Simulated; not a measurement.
# Rb2Sc2S4, revPBE: a self-consistent calculation at fixed positions

Program: an electronic-structure code (development build), plane waves with its own PAW datasets. The cell is a crystal's, with a point defect. It was generated, and needn't be a real material.

## Input

Lengths are in Å, energies in eV and positions fractional. Keys for the starting density, mixing and convergence are left out.

```yaml
crystal:
  lattice:
    - [5.939083, 3.54027, -0.046915]
    - [-1.898636, 3.399873, 0.000572]
    - [1.932876, 1.154365, 7.56185]
  atoms:
    - { symbol: Rb, position: [0.023418, 0.994275, 0.982116] }
    - { symbol: Rb, position: [0.498095, 0.562254, 0.006637] }
    - { symbol: Sc, position: [0.983606, 0.485354, 0.476846] }
    - { symbol: S, position: [0.499241, 0.977959, 0.496603] }
    - { symbol: S, position: [0.250579, 0.514394, 0.719163] }
    - { symbol: Sc, position: [0.761133, 0.01502, 0.675021] }
    - { symbol: S, position: [0.229468, 0.02906, 0.308732] }
    - { symbol: S, position: [0.729938, 0.503549, 0.334525] }
kpoints:
  mp_grid: { grid: [3, 5, 3], shift: [0.0, 0.0, 0.5] }
magnetization:
  spin_polarized: false
scf:
  occupations: { method: fermi_dirac }
  lower_state_search: "off"
hamiltonian:
  pseudopotentials: { kind: paw }
  xc: revpbe
basis:
  ecutwfc: 420
```

## Result

- Free energy: -14440.8384 eV per cell, -1805.1048 eV per atom (its zero depends on the PAW datasets)
- Energy extrapolated to zero smearing: -14440.7216 eV per cell
- Valence electrons: 64
- k-points at the start of the run: 23
- Spin: not polarised

Electrons near each atom are the smooth valence density's integral over a sphere (radii in Å: Rb 1.40, Sc 1.40, S 1.32). The spheres may overlap, only waves up to 11 Å⁻¹ are summed, and the values aren't ionic charges.

| Atom | Electrons |
|---|---|
| Rb 1 | 7.53 |
| Rb 2 | 7.52 |
| Sc 3 | 9.75 |
| S 4 | 5.04 |
| S 5 | 5.15 |
| Sc 6 | 9.59 |
| S 7 | 5.28 |
| S 8 | 5.27 |

Long-wave Fourier components of the smooth valence density, as its integral over the cell times exp(-iG·r), in electrons:

| h k l | d, Å | Re | Im |
|---|---|---|---|
| 0 0 1 | 7.577 | -9.88 | 3.42 |
| 1 0 0 | 6.638 | 5.09 | 3.97 |
| 1 0 1 | 5.869 | -8.00 | -5.66 |
| 1 0 -1 | 4.420 | -0.94 | -5.57 |
| 0 1 0 | 3.893 | 0.10 | 1.07 |
| 0 0 2 | 3.788 | 8.66 | 1.18 |
| 1 0 2 | 3.774 | 7.03 | 3.07 |
| 0 1 1 | 3.463 | 1.75 | 7.04 |
| 0 1 -1 | 3.462 | 2.26 | -1.62 |
| 2 0 1 | 3.409 | 4.13 | -7.05 |
| 1 1 0 | 3.398 | 0.91 | -0.60 |
| 1 -1 0 | 3.319 | 0.09 | 5.12 |
| 2 0 0 | 3.319 | 2.93 | -0.39 |
| 1 1 1 | 3.281 | 3.25 | 0.90 |

This state isn't known to be the ground state.
